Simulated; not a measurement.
# Cr2As2, PBE +U: a self-consistent calculation at fixed positions

Program: an electronic-structure code (development build), plane waves with its own PAW datasets. The cell is a known structure type with other elements put in, at an estimated volume. It was generated, and needn't be a real material.

## Input

Lengths are in Å, energies in eV and positions fractional. Keys for the starting density, mixing and convergence are left out.

```yaml
crystal:
  lattice:
    - [2.61594702, 2.61594702, 0.0]
    - [-2.61594702, 2.61594702, 0.0]
    - [0.0, 0.0, 5.23189403]
  atoms:
    - { symbol: Cr, position: [0.0, 0.0, 0.0], spin: 3.0 }
    - { symbol: Cr, position: [0.5, 0.5, 0.5], spin: -3.0 }
    - { symbol: As, position: [0.0, 0.0, 0.5] }
    - { symbol: As, position: [0.5, 0.5, 0.0] }
kpoints:
  mp_grid: { grid: [5, 5, 4], shift: [0.0, 0.0, 0.0] }
magnetization:
  spin_polarized: true
scf:
  occupations: { method: gaussian, width: 0.0215 }
hamiltonian:
  pseudopotentials: { kind: paw }
  xc: pbe
  hubbard:
    projectors: all-electron-ortho-atomic
    sites: [{ species: Cr, l: d, u_eff: 2.8 }]
basis:
  ecutwfc: 420
```

## Result

- Free energy: -16464.5200 eV per cell, -4116.1300 eV per atom (its zero depends on the PAW datasets)
- Energy extrapolated to zero smearing: -16464.5197 eV per cell
- Valence electrons: 58
- k-points at the start of the run: 18
- Spin: collinear
- Total spin moment of the cell: about -6.3 μB

Electrons near each atom are the smooth valence density's integral over a sphere (radii in Å: Cr 1.40, As 1.40). The spheres may overlap, only waves up to 11 Å⁻¹ are summed, and the values aren't ionic charges. The spin moments are the program's own, from other spheres that don't overlap.

| Atom | Electrons | Spin moment, μB |
|---|---|---|
| Cr 1 | 13.13 | -3.33 |
| Cr 2 | 13.13 | -3.32 |
| As 3 | 14.21 | 0.34 |
| As 4 | 14.22 | 0.34 |

Long-wave Fourier components of the smooth valence density, as the integral over the cell of the density times exp(-iG·r), in electrons:

| h k l | d, Å | Re | Im |
|---|---|---|---|
| 0 1 1 | 3.021 | -1.41 | 0.00 |
| 0 1 -1 | 3.021 | -1.41 | 0.00 |
| 1 0 1 | 3.021 | -1.41 | 0.00 |
| 1 0 -1 | 3.021 | -1.41 | 0.00 |
| 1 1 0 | 2.616 | 35.2 | 0.00 |
| 1 -1 0 | 2.616 | 35.2 | 0.00 |
| 0 0 2 | 2.616 | 35.2 | 0.00 |
| 0 2 0 | 1.850 | 25.3 | 0.00 |
| 2 0 0 | 1.850 | 25.3 | 0.00 |
| 1 1 2 | 1.850 | 25.4 | 0.00 |
| 1 1 -2 | 1.850 | 25.4 | 0.00 |
| 1 -1 2 | 1.850 | 25.4 | 0.00 |
| 1 -1 -2 | 1.850 | 25.4 | 0.00 |
| 0 0 3 | 1.744 | -0.03 | 0.00 |

This state isn't known to be the ground state.
